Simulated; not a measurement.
# In2Nb2O14CdN3Rb, r2SCAN: a self-consistent calculation at fixed positions

Program: an electronic-structure code (development build), plane waves with its own PAW datasets. The cell is a stack of two films. It was generated, and needn't be a real material.

## Input

Lengths are in Å, energies in eV and positions fractional. Keys for the starting density, mixing and convergence are left out.

```yaml
crystal:
  lattice:
    - [5.229372, -0.110372, -0.0134]
    - [0.039069, -4.903951, -0.124057]
    - [-0.030058, 0.287128, 11.978017]
  atoms:
    - { symbol: In, position: [0.147101, 0.631033, 0.366761] }
    - { symbol: In, position: [0.68088, 0.647181, 0.088925] }
    - { symbol: Nb, position: [0.197986, 0.174348, 0.144864] }
    - { symbol: Nb, position: [0.630903, 0.161905, 0.311441] }
    - { symbol: O, position: [0.79963, 0.416419, 0.407412] }
    - { symbol: O, position: [0.510048, 0.886074, 0.393075] }
    - { symbol: O, position: [0.003435, 0.875224, 0.055513] }
    - { symbol: O, position: [0.336254, 0.404944, 0.060408] }
    - { symbol: O, position: [0.340597, 0.364719, 0.25815] }
    - { symbol: O, position: [0.970169, 0.934728, 0.267518] }
    - { symbol: O, position: [0.476171, 0.953295, 0.191367] }
    - { symbol: O, position: [0.814485, 0.380175, 0.186545] }
    - { symbol: Cd, position: [0.322108, 0.810313, 0.80479] }
    - { symbol: "N", position: [0.365631, 0.256818, 0.858116] }
    - { symbol: "N", position: [0.779134, 0.874518, 0.805644] }
    - { symbol: "N", position: [0.425805, 0.82118, 0.538553] }
    - { symbol: O, position: [0.18178, 0.431718, 0.841153] }
    - { symbol: O, position: [0.906121, 0.879682, 0.732198] }
    - { symbol: O, position: [0.400692, 0.670368, 0.603745] }
    - { symbol: O, position: [0.576797, 0.387153, 0.846525] }
    - { symbol: O, position: [0.897137, 0.863054, 0.925414] }
    - { symbol: O, position: [0.426253, 0.062761, 0.617941] }
    - { symbol: Rb, position: [0.871069, 0.375351, 0.586894] }
kpoints:
  mp_grid: { grid: [4, 4, 2], shift: [0.5, 0.0, 0.0] }
magnetization:
  spin_polarized: false
scf:
  occupations: { method: fermi_dirac }
  lower_state_search: "off"
hamiltonian:
  pseudopotentials: { kind: paw }
  xc: r2scan
basis:
  ecutwfc: 500
```

## Result

- Free energy: -40995.1555 eV per cell, -1782.3981 eV per atom (its zero depends on the PAW datasets)
- Energy extrapolated to zero smearing: -40995.0809 eV per cell
- Valence electrons: 180
- k-points at the start of the run: 16
- Spin: not polarised

Electrons near each atom are the smooth valence density's integral over a sphere (radii in Å: In 1.40, Nb 1.40, O 0.95, Cd 1.40, N 1.02, Rb 1.40). The spheres may overlap, only waves up to 11 Å⁻¹ are summed, and the values aren't ionic charges.

| Atom | Electrons |
|---|---|
| In 1 | 11.44 |
| In 2 | 11.61 |
| Nb 3 | 12.69 |
| Nb 4 | 12.43 |
| O 5 | 5.78 |
| O 6 | 5.76 |
| O 7 | 5.69 |
| O 8 | 5.84 |
| O 9 | 6.04 |
| O 10 | 5.70 |
| O 11 | 5.93 |
| O 12 | 5.81 |
| Cd 13 | 18.72 |
| N 14 | 5.72 |
| N 15 | 5.98 |
| N 16 | 6.08 |
| O 17 | 5.94 |
| O 18 | 6.28 |
| O 19 | 6.32 |
| O 20 | 5.86 |
| O 21 | 5.60 |
| O 22 | 5.67 |
| Rb 23 | 7.61 |

Long-wave Fourier components of the smooth valence density, as its integral over the cell times exp(-iG·r), in electrons:

| h k l | d, Å | Re | Im |
|---|---|---|---|
| 0 0 1 | 11.967 | 11.5 | -12.9 |
| 0 0 2 | 5.983 | -29.1 | 8.01 |
| 1 0 0 | 5.228 | -15.4 | -12.6 |
| 0 1 0 | 4.898 | 5.01 | 14.3 |
| 1 0 -1 | 4.798 | -6.50 | 0.47 |
| 1 0 1 | 4.784 | 17.2 | -9.57 |
| 0 1 -1 | 4.613 | 23.3 | -3.35 |
| 0 1 1 | 4.457 | -20.1 | 5.09 |
| 0 0 3 | 3.989 | -17.7 | -8.10 |
| 1 0 -2 | 3.945 | -0.10 | 8.85 |
| 1 0 2 | 3.929 | 9.12 | 9.69 |
| 0 1 -2 | 3.885 | -5.78 | 5.30 |
| 0 1 2 | 3.702 | -22.9 | 1.62 |
| 1 1 0 | 3.627 | 1.92 | 0.97 |

This state isn't known to be the ground state.
